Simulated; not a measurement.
# Nb8Tm4, r2SCAN: a self-consistent calculation at fixed positions

Program: an electronic-structure code (development build), plane waves with its own PAW datasets. The cell is a known structure type with other elements put in, at an estimated volume. It was generated, and needn't be a real material.

## Input

Lengths are in Å, energies in eV and positions fractional. Keys for the starting density, mixing and convergence are left out.

```yaml
crystal:
  lattice:
    - [5.391584, 0.0, 0.0]
    - [-2.695792, 4.66925, 0.0]
    - [0.0, 0.0, 8.811089]
  atoms:
    - { symbol: Nb, position: [0.0, 0.0, 0.0] }
    - { symbol: Nb, position: [0.0, 0.0, 0.5] }
    - { symbol: Tm, position: [0.3333, 0.6667, 0.063] }
    - { symbol: Tm, position: [0.6666, 0.3333, 0.563] }
    - { symbol: Tm, position: [0.3333, 0.6667, 0.437] }
    - { symbol: Tm, position: [0.6667, 0.3334, 0.937] }
    - { symbol: Nb, position: [0.833, 0.666, 0.25] }
    - { symbol: Nb, position: [0.167, 0.833, 0.75] }
    - { symbol: Nb, position: [0.334, 0.167, 0.25] }
    - { symbol: Nb, position: [0.167, 0.334, 0.75] }
    - { symbol: Nb, position: [0.833, 0.167, 0.25] }
    - { symbol: Nb, position: [0.666, 0.833, 0.75] }
kpoints:
  mp_grid: { grid: [4, 4, 2], shift: [0.0, 0.0, 0.5] }
magnetization:
  spin_polarized: false
scf:
  occupations: { method: fermi_dirac, width: 0.0352 }
  lower_state_search: standard
hamiltonian:
  pseudopotentials: { kind: paw }
  xc: r2scan
basis:
  ecutwfc: 500
```

## Result

- Free energy: -88189.5334 eV per cell, -7349.1278 eV per atom (its zero depends on the PAW datasets)
- Energy extrapolated to zero smearing: -88189.4137 eV per cell
- Valence electrons: 196
- k-points at the start of the run: 10
- Spin: not polarised

Electrons near each atom are the smooth valence density's integral over a sphere (radii in Å: Nb 1.40, Tm 1.40). The spheres may overlap, only waves up to 11 Å⁻¹ are summed, and the values aren't ionic charges.

| Atom | Electrons |
|---|---|
| Nb 1 | 11.85 |
| Nb 2 | 11.85 |
| Tm 3 | 21.12 |
| Tm 4 | 21.12 |
| Tm 5 | 21.12 |
| Tm 6 | 21.12 |
| Nb 7 | 11.85 |
| Nb 8 | 11.85 |
| Nb 9 | 11.85 |
| Nb 10 | 11.85 |
| Nb 11 | 11.85 |
| Nb 12 | 11.85 |

Long-wave Fourier components of the smooth valence density, as its integral over the cell times exp(-iG·r), in electrons:

| h k l | d, Å | Re | Im |
|---|---|---|---|
| 0 1 0 | 4.669 | -9.20 | 0.01 |
| 1 0 0 | 4.669 | -9.20 | -0.01 |
| 1 -1 0 | 4.669 | -9.21 | -0.01 |
| 0 0 2 | 4.405 | 15.1 | 0.00 |
| 0 1 1 | 4.126 | 8.78 | 0.00 |
| 0 1 -1 | 4.126 | -8.79 | 0.01 |
| 1 0 1 | 4.126 | -8.78 | 0.00 |
| 1 0 -1 | 4.126 | 8.79 | 0.01 |
| 1 -1 1 | 4.126 | 8.79 | 0.01 |
| 1 -1 -1 | 4.126 | -8.79 | -0.01 |
| 0 1 2 | 3.204 | -15.6 | 0.00 |
| 0 1 -2 | 3.204 | -15.6 | 0.01 |
| 1 0 2 | 3.204 | -15.6 | 0.00 |
| 1 0 -2 | 3.204 | -15.6 | -0.01 |

This state isn't known to be the ground state.
